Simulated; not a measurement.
# Sr2Cd2Ga2Ni7, r2SCAN: a self-consistent calculation at fixed positions

Program: an electronic-structure code (development build), plane waves with its own PAW datasets. The cell is a crystal's, with a point defect. It was generated, and needn't be a real material.

## Input

Lengths are in Å, energies in eV and positions fractional. Keys for the starting density, mixing and convergence are left out.

```yaml
crystal:
  lattice:
    - [-9.633385, 0.031588, 0.032919]
    - [0.005402, -4.745174, 2.974506]
    - [-0.025796, 4.763764, 3.004143]
  atoms:
    - { symbol: Sr, position: [0.997226, 0.000928, 0.00175] }
    - { symbol: Sr, position: [0.498605, 0.998858, 0.998534] }
    - { symbol: Cd, position: [0.25061, 0.608285, 0.26785] }
    - { symbol: Cd, position: [0.747528, 0.27238, 0.612113] }
    - { symbol: Ga, position: [0.251325, 0.271621, 0.698399] }
    - { symbol: Ga, position: [0.751113, 0.708476, 0.268033] }
    - { symbol: Ni, position: [0.586723, 0.915406, 0.457656] }
    - { symbol: Ni, position: [0.414949, 0.458681, 0.906437] }
    - { symbol: Ni, position: [0.914861, 0.911353, 0.460897] }
    - { symbol: Ni, position: [0.082659, 0.462067, 0.909461] }
    - { symbol: Ni, position: [0.751302, 0.714723, 0.9205] }
    - { symbol: Ni, position: [0.251767, 0.198061, 0.336074] }
    - { symbol: Ni, position: [0.752153, 0.325685, 0.199807] }
kpoints:
  mp_grid: { grid: [2, 4, 4], shift: [0.0, 0.0, 0.0] }
magnetization:
  spin_polarized: false
scf:
  occupations: { method: fermi_dirac }
  lower_state_search: "off"
hamiltonian:
  pseudopotentials: { kind: paw }
  xc: r2scan
basis:
  ecutwfc: 500
```

## Result

- Free energy: -72130.4565 eV per cell, -5548.4967 eV per atom (its zero depends on the PAW datasets)
- Energy extrapolated to zero smearing: -72130.3188 eV per cell
- Valence electrons: 212
- k-points at the start of the run: 20
- Spin: not polarised

Electrons near each atom are the smooth valence density's integral over a sphere (radii in Å: Sr 1.40, Cd 1.40, Ga 1.40, Ni 1.38). The spheres may overlap, only waves up to 11 Å⁻¹ are summed, and the values aren't ionic charges.

| Atom | Electrons |
|---|---|
| Sr 1 | 8.12 |
| Sr 2 | 8.11 |
| Cd 3 | 18.86 |
| Cd 4 | 19.02 |
| Ga 5 | 13.53 |
| Ga 6 | 13.93 |
| Ni 7 | 17.79 |
| Ni 8 | 17.76 |
| Ni 9 | 17.75 |
| Ni 10 | 17.69 |
| Ni 11 | 17.92 |
| Ni 12 | 17.89 |
| Ni 13 | 17.73 |

Long-wave Fourier components of the smooth valence density, as its integral over the cell times exp(-iG·r), in electrons:

| h k l | d, Å | Re | Im |
|---|---|---|---|
| 1 0 0 | 9.633 | 0.02 | 18.0 |
| 0 0 1 | 5.075 | 1.19 | -18.6 |
| 0 1 0 | 5.047 | -15.3 | -11.7 |
| 2 0 0 | 4.816 | -59.2 | 1.46 |
| 0 1 -1 | 4.754 | -59.3 | 18.5 |
| 1 0 1 | 4.508 | 1.32 | -10.8 |
| 1 1 0 | 4.475 | -23.7 | 23.8 |
| 1 0 -1 | 4.473 | -0.15 | -10.2 |
| 1 -1 0 | 4.466 | 22.8 | 21.8 |
| 1 -1 1 | 4.274 | 1.25 | 5.27 |
| 1 1 -1 | 4.252 | -0.74 | 3.49 |
| 2 0 1 | 3.510 | 17.3 | 30.2 |
| 2 1 0 | 3.488 | 31.3 | 21.2 |
| 2 -1 0 | 3.481 | 31.1 | -21.9 |

This state isn't known to be the ground state.
